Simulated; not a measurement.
# CsF3, PBE: a self-consistent calculation at fixed positions

Program: an electronic-structure code (development build), plane waves with its own PAW datasets. The system is an isolated atom, molecule or cluster in a periodic box.

## Input

Lengths are in Å, energies in eV and positions fractional. Keys for the starting density, mixing and convergence are left out.

```yaml
crystal:
  lattice:
    - [13.04514, 0.0, 0.0]
    - [0.0, 13.154866, 0.0]
    - [0.0, 0.0, 11.923417]
  atoms:
    - { symbol: Cs, position: [0.572587673, 0.552869399, 0.588887086] }
    - { symbol: F, position: [0.635044086, 0.638088201, 0.399290009] }
    - { symbol: F, position: [0.61449983, 0.361911799, 0.579276098] }
    - { symbol: F, position: [0.364955914, 0.576446927, 0.600709991] }
kpoints:
  mp_grid: { grid: [1, 1, 1], shift: [0.0, 0.0, 0.0] }
magnetization:
  spin_polarized: false
scf:
  occupations: { method: fermi_dirac }
  lower_state_search: "off"
hamiltonian:
  pseudopotentials: { kind: paw }
  xc: pbe
basis:
  ecutwfc: 420
```

## Result

- Free energy: -8090.5771 eV per cell, -2022.6443 eV per atom (its zero depends on the PAW datasets)
- Energy extrapolated to zero smearing: -8090.3120 eV per cell
- Valence electrons: 30
- k-points at the start of the run: 1
- Spin: not polarised

Electrons near each atom are the smooth valence density's integral over a sphere (radii in Å: Cs 1.40, F 0.96). The spheres may overlap, only waves up to 11 Å⁻¹ are summed, and the values aren't ionic charges.

| Atom | Electrons |
|---|---|
| Cs 1 | 6.66 |
| F 2 | 6.42 |
| F 3 | 6.43 |
| F 4 | 6.41 |

Long-wave Fourier components of the smooth valence density, as its integral over the cell times exp(-iG·r), in electrons:

| h k l | d, Å | Re | Im |
|---|---|---|---|
| 0 1 0 | 13.155 | -22.9 | 5.83 |
| 1 0 0 | 13.045 | -21.8 | 8.14 |
| 0 0 1 | 11.923 | -24.3 | 7.48 |
| 1 1 0 | 9.263 | 17.7 | -8.63 |
| 1 -1 0 | 9.263 | 15.9 | -0.99 |
| 0 1 1 | 8.835 | 21.0 | -11.1 |
| 0 1 -1 | 8.835 | 15.9 | 2.58 |
| 1 0 1 | 8.801 | 20.0 | -12.8 |
| 1 0 -1 | 8.801 | 15.3 | -0.79 |
| 1 1 1 | 7.315 | -17.9 | 17.0 |
| 1 1 -1 | 7.315 | -11.1 | -3.46 |
| 1 -1 1 | 7.315 | -12.7 | 1.78 |
| 1 -1 -1 | 7.315 | -12.5 | 0.78 |
| 0 2 0 | 6.577 | 6.89 | -9.67 |

This state isn't known to be the ground state.
